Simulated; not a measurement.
# YbHf2, a composed functional: a self-consistent calculation at fixed positions

Program: an electronic-structure code (development build), plane waves with its own PAW datasets. The cell is a known structure type with other elements put in, at an estimated volume. It was generated, and needn't be a real material.

## Input

Lengths are in Å, energies in eV and positions fractional. Keys for the starting density, mixing and convergence are left out.

```yaml
crystal:
  lattice:
    - [0.0, 3.13680513, 3.13680513]
    - [3.13680513, 0.0, 3.13680513]
    - [3.13680513, 3.13680513, 0.0]
  atoms:
    - { symbol: Yb, position: [0.0, 0.0, 0.0], spin: 1.0 }
    - { symbol: Hf, position: [0.25, 0.25, 0.25] }
    - { symbol: Hf, position: [0.75, 0.75, 0.75] }
kpoints:
  mp_grid: { grid: [3, 3, 3], shift: [0, 0, 0] }
magnetization:
  spin_polarized: true
scf:
  occupations: { method: fermi_dirac, width: 0.0622 }
hamiltonian:
  pseudopotentials: { kind: paw }
  xc:
    exchange: hjs_pbesol
    correlation: pbesol
    exx: { coeff: 0.152, omega: 0.263 }
basis:
  ecutwfc: 420
```

## Result

The hybrid ran on the mesh above. Its free energy and density were then corrected to a 5×5×5 mesh, by adding the change that a PBEsol run showed between the two meshes.

- Free energy: -44924.1772 eV per cell, -14974.7257 eV per atom (its zero depends on the PAW datasets)
- Valence electrons: 76
- k-points at the start of the run: 4
- Spin: collinear
- Total spin moment of the cell: about 0.6 μB

Electrons near each atom are the smooth valence density's integral over a sphere (radii in Å: Yb 1.40, Hf 1.40). The spheres may overlap, only waves up to 11 Å⁻¹ are summed, and the values aren't ionic charges. The spin moments are the program's own, from other spheres that don't overlap.

| Atom | Electrons | Spin moment, μB |
|---|---|---|
| Yb 1 | 22.99 | 0.12 |
| Hf 2 | 24.28 | 0.10 |
| Hf 3 | 24.28 | 0.10 |

Long-wave Fourier components of the smooth valence density, as its integral over the cell times exp(-iG·r), in electrons:

| h k l | d, Å | Re | Im |
|---|---|---|---|
| 1 1 1 | 3.622 | 18.2 | 0.00 |
| 0 0 1 | 3.622 | 18.2 | 0.00 |
| 0 1 0 | 3.622 | 18.2 | 0.00 |
| 1 0 0 | 3.622 | 18.2 | 0.00 |
| 0 1 1 | 3.137 | -18.8 | 0.00 |
| 1 0 1 | 3.137 | -18.8 | 0.00 |
| 1 1 0 | 3.137 | -18.8 | 0.00 |
| 1 2 1 | 2.218 | 40.2 | 0.00 |
| 2 1 1 | 2.218 | 40.2 | 0.00 |
| 0 1 -1 | 2.218 | 40.2 | 0.00 |
| 1 0 -1 | 2.218 | 40.2 | 0.00 |
| 1 1 2 | 2.218 | 40.2 | 0.00 |
| 1 -1 0 | 2.218 | 40.2 | 0.00 |
| 0 1 2 | 1.892 | 11.1 | 0.00 |

This state isn't known to be the ground state.
